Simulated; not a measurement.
# NbSnHf, a composed functional: a self-consistent calculation at fixed positions

Program: an electronic-structure code (development build), plane waves with its own PAW datasets. The cell is a known structure type with other elements put in, then strained and with its atoms displaced. It was generated, and needn't be a real material.

## Input

Lengths are in Å, energies in eV and positions fractional. Keys for the starting density, mixing and convergence are left out.

```yaml
crystal:
  lattice:
    - [0.127352, 3.206276, 3.234229]
    - [3.112662, 0.127544, 3.234036]
    - [3.207414, 3.300836, 0.032792]
  atoms:
    - { symbol: Nb, position: [0.475504, 0.518796, 0.498097] }
    - { symbol: Sn, position: [0.95168, 0.992655, 0.034058] }
    - { symbol: Hf, position: [0.227191, 0.260078, 0.257542] }
kpoints:
  mp_grid: { grid: [5, 5, 5], shift: [0.5, 0.5, 0.5] }
magnetization:
  spin_polarized: false
scf:
  occupations: { method: fermi_dirac }
  lower_state_search: "off"
hamiltonian:
  pseudopotentials: { kind: paw }
  xc: { exchange: r2scan, correlation: pbesol }
basis:
  ecutwfc: 500
```

## Result

- Free energy: -26360.0174 eV per cell, -8786.6725 eV per atom (its zero depends on the PAW datasets)
- Energy extrapolated to zero smearing: -26359.9350 eV per cell
- Valence electrons: 53
- k-points at the start of the run: 63
- Spin: not polarised

Electrons near each atom are the smooth valence density's integral over a sphere (radii in Å: Nb 1.40, Sn 1.40, Hf 1.40). The spheres may overlap, only waves up to 11 Å⁻¹ are summed, and the values aren't ionic charges.

| Atom | Electrons |
|---|---|
| Nb 1 | 11.54 |
| Sn 2 | 12.67 |
| Hf 3 | 24.58 |

Long-wave Fourier components of the smooth valence density, as its integral over the cell times exp(-iG·r), in electrons:

| h k l | d, Å | Re | Im |
|---|---|---|---|
| 1 1 1 | 3.768 | 0.54 | 20.8 |
| 0 0 1 | 3.717 | 0.12 | -21.9 |
| 0 1 0 | 3.568 | 0.10 | -17.9 |
| 1 0 0 | 3.567 | 3.68 | -17.5 |
| 1 1 0 | 3.217 | -2.73 | 1.78 |
| 1 0 1 | 3.184 | -2.35 | 0.23 |
| 0 1 1 | 3.091 | -2.46 | -0.18 |
| 1 1 2 | 2.300 | 25.1 | -0.41 |
| 2 1 1 | 2.274 | 23.9 | 6.00 |
| 0 1 -1 | 2.252 | 24.3 | 0.73 |
| 1 2 1 | 2.240 | 24.2 | 0.35 |
| 1 0 -1 | 2.218 | 23.0 | 6.17 |
| 1 -1 0 | 2.143 | 22.5 | 5.29 |
| 2 1 2 | 1.962 | 2.96 | -11.3 |

This state isn't known to be the ground state.
